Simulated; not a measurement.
# DyW3Si2, PBE: a self-consistent calculation at fixed positions

Program: an electronic-structure code (development build), plane waves with its own PAW datasets. The cell is a known structure type with other elements put in, at an estimated volume. It was generated, and needn't be a real material.

## Input

Lengths are in Å, energies in eV and positions fractional. Keys for the starting density, mixing and convergence are left out.

```yaml
crystal:
  lattice:
    - [6.062569, 0.0, 0.0]
    - [-3.031284, 5.250339, 0.0]
    - [0.0, 0.0, 3.328057]
  atoms:
    - { symbol: Dy, position: [0.0, 0.0, 0.0] }
    - { symbol: W, position: [0.5, 0.0, 0.5] }
    - { symbol: W, position: [0.5, 0.5, 0.5] }
    - { symbol: W, position: [0.0, 0.5, 0.5] }
    - { symbol: Si, position: [0.3333, 0.6667, 0.0] }
    - { symbol: Si, position: [0.6666, 0.3333, 0.0] }
kpoints:
  mp_grid: { grid: [4, 4, 5], shift: [0.0, 0.0, 0.5] }
magnetization:
  spin_polarized: false
scf:
  occupations: { method: methfessel_paxton, width: 0.0232 }
  lower_state_search: "off"
hamiltonian:
  pseudopotentials: { kind: paw }
  xc: pbe
basis:
  ecutwfc: 420
```

## Result

- Free energy: -43026.0111 eV per cell, -7171.0018 eV per atom (its zero depends on the PAW datasets)
- Energy extrapolated to zero smearing: -43026.0105 eV per cell
- Valence electrons: 70
- k-points at the start of the run: 21
- Spin: not polarised

Electrons near each atom are the smooth valence density's integral over a sphere (radii in Å: Dy 1.40, W 1.40, Si 1.40). The spheres may overlap, only waves up to 11 Å⁻¹ are summed, and the values aren't ionic charges.

| Atom | Electrons |
|---|---|
| Dy 1 | 17.83 |
| W 2 | 12.65 |
| W 3 | 12.65 |
| W 4 | 12.65 |
| Si 5 | 4.43 |
| Si 6 | 4.43 |

Long-wave Fourier components of the smooth valence density, as its integral over the cell times exp(-iG·r), in electrons:

| h k l | d, Å | Re | Im |
|---|---|---|---|
| 0 1 0 | 5.250 | 2.88 | 0.00 |
| 1 0 0 | 5.250 | 2.88 | 0.00 |
| 1 -1 0 | 5.250 | 2.88 | 0.00 |
| 0 0 1 | 3.328 | -8.07 | 0.00 |
| 1 1 0 | 3.031 | 7.59 | 0.00 |
| 1 -2 0 | 3.031 | 7.59 | 0.00 |
| 2 -1 0 | 3.031 | 7.59 | 0.00 |
| 0 1 1 | 2.811 | 17.9 | 0.00 |
| 0 1 -1 | 2.811 | 17.9 | 0.00 |
| 1 0 1 | 2.811 | 17.9 | 0.00 |
| 1 0 -1 | 2.811 | 17.9 | 0.00 |
| 1 -1 1 | 2.811 | 17.9 | 0.00 |
| 1 -1 -1 | 2.811 | 17.9 | 0.00 |
| 0 2 0 | 2.625 | 29.2 | 0.00 |

This state isn't known to be the ground state.
